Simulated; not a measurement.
# Si2Tb, PBE: a self-consistent calculation at fixed positions

Program: an electronic-structure code (development build), plane waves with its own PAW datasets. The cell is a known structure type with other elements put in, then strained and with its atoms displaced. It was generated, and needn't be a real material.

## Input

Lengths are in Å, energies in eV and positions fractional. Keys for the starting density, mixing and convergence are left out.

```yaml
crystal:
  lattice:
    - [3.735784, -0.016519, 0.025166]
    - [-1.882198, 3.266271, -0.001372]
    - [0.029689, 0.015272, 4.392899]
  atoms:
    - { symbol: Si, position: [0.320471, 0.664927, 0.496732] }
    - { symbol: Si, position: [0.653135, 0.35023, 0.518475] }
    - { symbol: Tb, position: [0.010295, 0.01133, 0.999688] }
kpoints:
  mp_grid: { grid: [6, 6, 4], shift: [0.0, 0.5, 0.5] }
magnetization:
  spin_polarized: false
scf:
  occupations: { method: fermi_dirac }
  lower_state_search: "off"
hamiltonian:
  pseudopotentials: { kind: paw }
  xc: pbe
basis:
  ecutwfc: 420
```

## Result

- Free energy: -11211.6369 eV per cell, -3737.2123 eV per atom (its zero depends on the PAW datasets)
- Energy extrapolated to zero smearing: -11211.2714 eV per cell
- Valence electrons: 27
- k-points at the start of the run: 72
- Spin: not polarised

Electrons near each atom are the smooth valence density's integral over a sphere (radii in Å: Si 1.40, Tb 1.40). The spheres may overlap, only waves up to 11 Å⁻¹ are summed, and the values aren't ionic charges.

| Atom | Electrons |
|---|---|
| Si 1 | 4.03 |
| Si 2 | 4.04 |
| Tb 3 | 16.97 |

Long-wave Fourier components of the smooth valence density, as its integral over the cell times exp(-iG·r), in electrons:

| h k l | d, Å | Re | Im |
|---|---|---|---|
| 0 0 1 | 4.393 | 10.2 | 0.25 |
| 0 1 0 | 3.258 | 10.8 | -0.81 |
| 1 -1 0 | 3.253 | 11.1 | -0.09 |
| 1 0 0 | 3.228 | 10.9 | -0.92 |
| 0 1 1 | 2.626 | 11.3 | -0.80 |
| 1 -1 1 | 2.625 | 11.1 | 0.15 |
| 1 0 1 | 2.620 | 11.0 | -0.63 |
| 0 1 -1 | 2.608 | 11.0 | -0.76 |
| 1 -1 -1 | 2.604 | 10.8 | 0.13 |
| 1 0 -1 | 2.583 | 10.9 | -0.58 |
| 0 0 2 | 2.196 | 9.07 | -0.01 |
| 1 -2 0 | 1.885 | 6.92 | 0.52 |
| 1 1 0 | 1.870 | 6.78 | -0.96 |
| 2 -1 0 | 1.868 | 6.79 | -0.45 |

This state isn't known to be the ground state.
